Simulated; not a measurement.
# NiCl2, r2SCAN: a self-consistent calculation at fixed positions

Program: an electronic-structure code (development build), plane waves with its own PAW datasets. The cell is disordered. It was generated, and needn't be a real material.

## Input

Lengths are in Å, energies in eV and positions fractional. Keys for the starting density, mixing and convergence are left out.

```yaml
crystal:
  lattice:
    - [4.468462, -0.675806, -0.730658]
    - [-0.294794, 3.276344, 0.312573]
    - [0.639245, -0.151264, 4.284395]
  atoms:
    - { symbol: Ni, position: [0.098521, 0.90107, 0.589858] }
    - { symbol: Cl, position: [0.537557, 0.557572, 0.820148] }
    - { symbol: Cl, position: [0.637365, 0.090835, 0.274042] }
kpoints:
  mp_grid: { grid: [4, 6, 4], shift: [0.5, 0.5, 0.5] }
magnetization:
  spin_polarized: false
scf:
  occupations: { method: fermi_dirac }
  lower_state_search: "off"
hamiltonian:
  pseudopotentials: { kind: paw }
  xc: r2scan
basis:
  ecutwfc: 500
```

## Result

- Free energy: -8010.4444 eV per cell, -2670.1481 eV per atom (its zero depends on the PAW datasets)
- Energy extrapolated to zero smearing: -8010.3504 eV per cell
- Valence electrons: 32
- k-points at the start of the run: 48
- Spin: not polarised

Electrons near each atom are the smooth valence density's integral over a sphere (radii in Å: Ni 1.38, Cl 1.28). The spheres may overlap, only waves up to 11 Å⁻¹ are summed, and the values aren't ionic charges.

| Atom | Electrons |
|---|---|
| Ni 1 | 16.82 |
| Cl 2 | 6.12 |
| Cl 3 | 6.12 |

Long-wave Fourier components of the smooth valence density, as its integral over the cell times exp(-iG·r), in electrons:

| h k l | d, Å | Re | Im |
|---|---|---|---|
| 1 0 0 | 4.434 | 4.36 | -3.94 |
| 0 0 1 | 4.330 | -11.7 | 7.80 |
| 0 1 0 | 3.197 | 11.0 | 7.39 |
| 1 0 1 | 3.102 | -4.32 | 11.8 |
| 1 0 -1 | 3.094 | -16.8 | 1.53 |
| 1 -1 0 | 2.967 | 4.48 | -11.3 |
| 0 1 1 | 2.629 | -16.5 | -4.72 |
| 0 1 -1 | 2.519 | -3.82 | -6.56 |
| 1 -1 -1 | 2.494 | -8.64 | 3.16 |
| 1 -1 1 | 2.403 | 4.54 | 16.1 |
| 1 1 0 | 2.333 | 13.4 | 0.93 |
| 2 0 0 | 2.217 | 5.12 | -13.5 |
| 0 0 2 | 2.165 | 1.91 | -8.26 |
| 1 1 1 | 2.084 | -6.40 | 6.61 |

This state isn't known to be the ground state.
